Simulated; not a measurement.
# O4Zr2N, a composed functional: a self-consistent calculation at fixed positions

Program: an electronic-structure code (development build), plane waves with its own PAW datasets. The cell is a crystal's, with a point defect. It was generated, and needn't be a real material.

## Input

Lengths are in Å, energies in eV and positions fractional. Keys for the starting density, mixing and convergence are left out.

```yaml
crystal:
  lattice:
    - [2.385416, 4.099455, -0.000496]
    - [2.363879, -4.087009, 0.00443]
    - [-0.004148, 0.003002, -5.042082]
  atoms:
    - { symbol: O, position: [0.663807, 0.337096, 0.783328] }
    - { symbol: O, position: [0.324786, 0.67202, 0.234804] }
    - { symbol: Zr, position: [0.329876, 0.690254, 0.75332] }
    - { symbol: Zr, position: [0.651689, 0.309455, 0.222103] }
    - { symbol: O, position: [0.998882, 0.979775, 0.000704] }
    - { symbol: O, position: [0.0075, 0.032131, 0.48421] }
    - { symbol: "N", position: [0.952946, 0.808829, 0.725974] }
kpoints:
  mp_grid: { grid: [5, 5, 4], shift: [0.5, 0.0, 0.0] }
magnetization:
  spin_polarized: false
scf:
  occupations: { method: fermi_dirac }
  lower_state_search: "off"
hamiltonian:
  pseudopotentials: { kind: paw }
  xc: { exchange: r2scan, correlation: pbe }
total_charge: -1
basis:
  ecutwfc: 500
```

## Result

- Free energy: -11034.0616 eV per cell, -1576.2945 eV per atom (its zero depends on the PAW datasets)
- Energy extrapolated to zero smearing: -11034.0063 eV per cell
- Valence electrons: 54
- k-points at the start of the run: 51
- Spin: not polarised

Electrons near each atom are the smooth valence density's integral over a sphere (radii in Å: O 0.95, Zr 1.40, N 1.02). The spheres may overlap, only waves up to 11 Å⁻¹ are summed, and the values aren't ionic charges.

| Atom | Electrons |
|---|---|
| O 1 | 5.61 |
| O 2 | 5.58 |
| Zr 3 | 9.83 |
| Zr 4 | 9.66 |
| O 5 | 5.62 |
| O 6 | 5.62 |
| N 7 | 5.01 |

Long-wave Fourier components of the smooth valence density, as its integral over the cell times exp(-iG·r), in electrons:

| h k l | d, Å | Re | Im |
|---|---|---|---|
| 0 0 1 | 5.042 | 2.80 | 3.73 |
| 1 0 0 | 4.117 | 0.79 | 0.22 |
| 0 1 0 | 4.099 | 0.87 | 3.51 |
| 1 -1 0 | 4.093 | -2.01 | -3.82 |
| 1 0 -1 | 3.190 | -3.22 | -1.66 |
| 1 0 1 | 3.188 | -0.61 | 4.33 |
| 0 1 -1 | 3.184 | 5.38 | -0.72 |
| 1 -1 1 | 3.180 | -0.89 | -0.77 |
| 0 1 1 | 3.177 | -7.89 | 0.07 |
| 1 -1 -1 | 3.176 | -2.47 | -3.56 |
| 0 0 2 | 2.521 | -11.3 | -0.68 |
| 1 1 0 | 2.375 | 23.1 | 2.71 |
| 2 -1 0 | 2.371 | 25.1 | 0.31 |
| 1 -2 0 | 2.361 | 21.1 | -0.60 |

This state isn't known to be the ground state.
